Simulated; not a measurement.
# Dy4Sb8Ag4, LDA: a self-consistent calculation at fixed positions

Program: an electronic-structure code (development build), plane waves with its own PAW datasets. The cell matches entry 1509300 of the Crystallography Open Database, at 1.038 times its volume per atom.

## Input

Lengths are in Å, energies in eV and positions fractional. Keys for the starting density, mixing and convergence are left out.

```yaml
crystal:
  lattice:
    - [4.31955557, 4.31955557, 0.0]
    - [4.31955557, -4.31955557, 0.0]
    - [0.0, 0.0, 10.58673895]
  atoms:
    - { symbol: Dy, position: [0.25, 0.0, 0.2651], spin: 1.0 }
    - { symbol: Dy, position: [0.75, 0.5, 0.2651], spin: -1.0 }
    - { symbol: Dy, position: [0.25, 0.5, 0.7349], spin: 1.0 }
    - { symbol: Dy, position: [0.75, 0.0, 0.7349], spin: -1.0 }
    - { symbol: Sb, position: [0.25, 0.0, 0.8148], spin: 0.6 }
    - { symbol: Sb, position: [0.75, 0.5, 0.8148], spin: 0.6 }
    - { symbol: Sb, position: [0.25, 0.5, 0.1852], spin: 0.6 }
    - { symbol: Sb, position: [0.75, 0.0, 0.1852], spin: 0.6 }
    - { symbol: Ag, position: [0.0, 0.75, 0.0], spin: 0.6 }
    - { symbol: Ag, position: [0.5, 0.25, 0.0], spin: 0.6 }
    - { symbol: Ag, position: [0.0, 0.25, 0.0], spin: 0.6 }
    - { symbol: Ag, position: [0.5, 0.75, 0.0], spin: 0.6 }
    - { symbol: Sb, position: [0.0, 0.75, 0.5], spin: 0.6 }
    - { symbol: Sb, position: [0.5, 0.25, 0.5], spin: 0.6 }
    - { symbol: Sb, position: [0.0, 0.25, 0.5], spin: 0.6 }
    - { symbol: Sb, position: [0.5, 0.75, 0.5], spin: 0.6 }
kpoints:
  mp_grid: { grid: [3, 3, 2], shift: [0.0, 0.0, 0.0] }
magnetization:
  spin_polarized: true
scf:
  occupations: { method: fermi_dirac }
  lower_state_search: "off"
hamiltonian:
  pseudopotentials: { kind: paw }
  xc: lda
basis:
  ecutwfc: 420
```

## Result

- Free energy: -122091.3177 eV per cell, -7630.7074 eV per atom (its zero depends on the PAW datasets)
- Valence electrons: 276
- Spin: collinear

Electrons near each atom are the smooth valence density's integral over a sphere (radii in Å: Dy 1.40, Sb 1.40, Ag 1.40). The spheres may overlap, only waves up to 11 Å⁻¹ are summed, and the values aren't ionic charges. The spin moments are the program's own, from other spheres that don't overlap.

| Atom | Electrons | Spin moment, μB |
|---|---|---|
| Dy 1 | 17.80 | 4.66 |
| Dy 2 | 17.80 | -4.66 |
| Dy 3 | 17.80 | 4.66 |
| Dy 4 | 17.80 | -4.66 |
| Sb 5 | 13.22 | 0.00 |
| Sb 6 | 13.22 | 0.00 |
| Sb 7 | 13.22 | 0.00 |
| Sb 8 | 13.22 | 0.00 |
| Ag 9 | 18.06 | 0.00 |
| Ag 10 | 18.06 | 0.00 |
| Ag 11 | 18.06 | 0.00 |
| Ag 12 | 18.06 | 0.00 |
| Sb 13 | 13.15 | 0.00 |
| Sb 14 | 13.15 | 0.00 |
| Sb 15 | 13.15 | 0.00 |
| Sb 16 | 13.15 | 0.00 |

Long-wave Fourier components of the smooth valence density, as its integral over the cell times exp(-iG·r), in electrons:

| h k l | d, Å | Re | Im |
|---|---|---|---|
| 0 0 1 | 10.587 | 31.7 | 0.00 |
| 0 0 2 | 5.293 | 15.5 | 0.00 |
| 1 1 1 | 3.999 | -19.3 | 0.00 |
| 1 1 -1 | 3.999 | 19.3 | 0.00 |
| 1 -1 1 | 3.999 | -19.3 | 0.00 |
| 1 -1 -1 | 3.999 | 19.3 | 0.00 |
| 0 0 3 | 3.529 | -5.92 | 0.00 |
| 1 1 2 | 3.347 | 38.4 | 0.00 |
| 1 1 -2 | 3.347 | -38.4 | 0.00 |
| 1 -1 2 | 3.347 | 38.4 | 0.00 |
| 1 -1 -2 | 3.347 | -38.4 | 0.00 |
| 0 2 0 | 3.054 | -0.53 | 0.00 |
| 2 0 0 | 3.054 | 0.53 | 0.00 |
| 0 2 1 | 2.935 | -5.62 | 0.00 |

This state isn't known to be the ground state. An open f shell has many self-consistent states, and a run often ends in a higher one.
